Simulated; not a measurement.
# B4O2, PBEsol: a self-consistent calculation at fixed positions

Program: an electronic-structure code (development build), plane waves with its own PAW datasets. The cell is strained, with displaced atoms. It was generated, and needn't be a real material.

## Input

Lengths are in Å, energies in eV and positions fractional. Keys for the starting density, mixing and convergence are left out.

```yaml
crystal:
  lattice:
    - [2.892139, -0.014939, 0.163007]
    - [-1.459007, 2.559959, -0.027706]
    - [0.39928, 0.152162, 7.109011]
  atoms:
    - { symbol: B, position: [0.033388, 0.03991, 0.373901] }
    - { symbol: B, position: [0.957515, 0.944154, 0.607739] }
    - { symbol: B, position: [0.623819, 0.336008, 0.038166] }
    - { symbol: B, position: [0.314108, 0.663483, 0.973736] }
    - { symbol: O, position: [0.649734, 0.274822, 0.306625] }
    - { symbol: O, position: [0.32548, 0.614806, 0.73568] }
kpoints:
  mp_grid: { grid: [7, 7, 3], shift: [0.5, 0.0, 0.5] }
magnetization:
  spin_polarized: false
scf:
  occupations: { method: fermi_dirac }
  lower_state_search: "off"
hamiltonian:
  pseudopotentials: { kind: paw }
  xc: pbesol
basis:
  ecutwfc: 420
```

## Result

- Free energy: -1727.4428 eV per cell, -287.9071 eV per atom (its zero depends on the PAW datasets)
- Energy extrapolated to zero smearing: -1727.4128 eV per cell
- Valence electrons: 24
- k-points at the start of the run: 74
- Spin: not polarised

Electrons near each atom are the smooth valence density's integral over a sphere (radii in Å: B 1.15, O 0.95). The spheres may overlap, only waves up to 11 Å⁻¹ are summed, and the values aren't ionic charges.

| Atom | Electrons |
|---|---|
| B 1 | 3.15 |
| B 2 | 2.66 |
| B 3 | 3.03 |
| B 4 | 3.23 |
| O 5 | 5.68 |
| O 6 | 5.57 |

Long-wave Fourier components of the smooth valence density, as its integral over the cell times exp(-iG·r), in electrons:

| h k l | d, Å | Re | Im |
|---|---|---|---|
| 0 0 1 | 7.070 | -1.07 | -0.06 |
| 0 0 2 | 3.535 | -4.36 | 2.03 |
| 0 1 0 | 2.551 | -2.76 | -1.17 |
| 1 -1 0 | 2.522 | -2.66 | 0.80 |
| 1 0 0 | 2.492 | -3.21 | -0.43 |
| 1 0 1 | 2.443 | 4.81 | -0.66 |
| 1 -1 1 | 2.435 | -7.22 | 1.97 |
| 0 1 1 | 2.433 | -8.01 | -1.29 |
| 0 1 -1 | 2.367 | 4.61 | 3.19 |
| 0 0 3 | 2.357 | 6.24 | -1.89 |
| 1 -1 -1 | 2.319 | 5.11 | -0.88 |
| 1 0 -1 | 2.268 | -6.63 | -1.25 |
| 1 0 2 | 2.161 | 0.93 | -0.10 |
| 1 -1 2 | 2.132 | 4.14 | -2.72 |

This state isn't known to be the ground state.
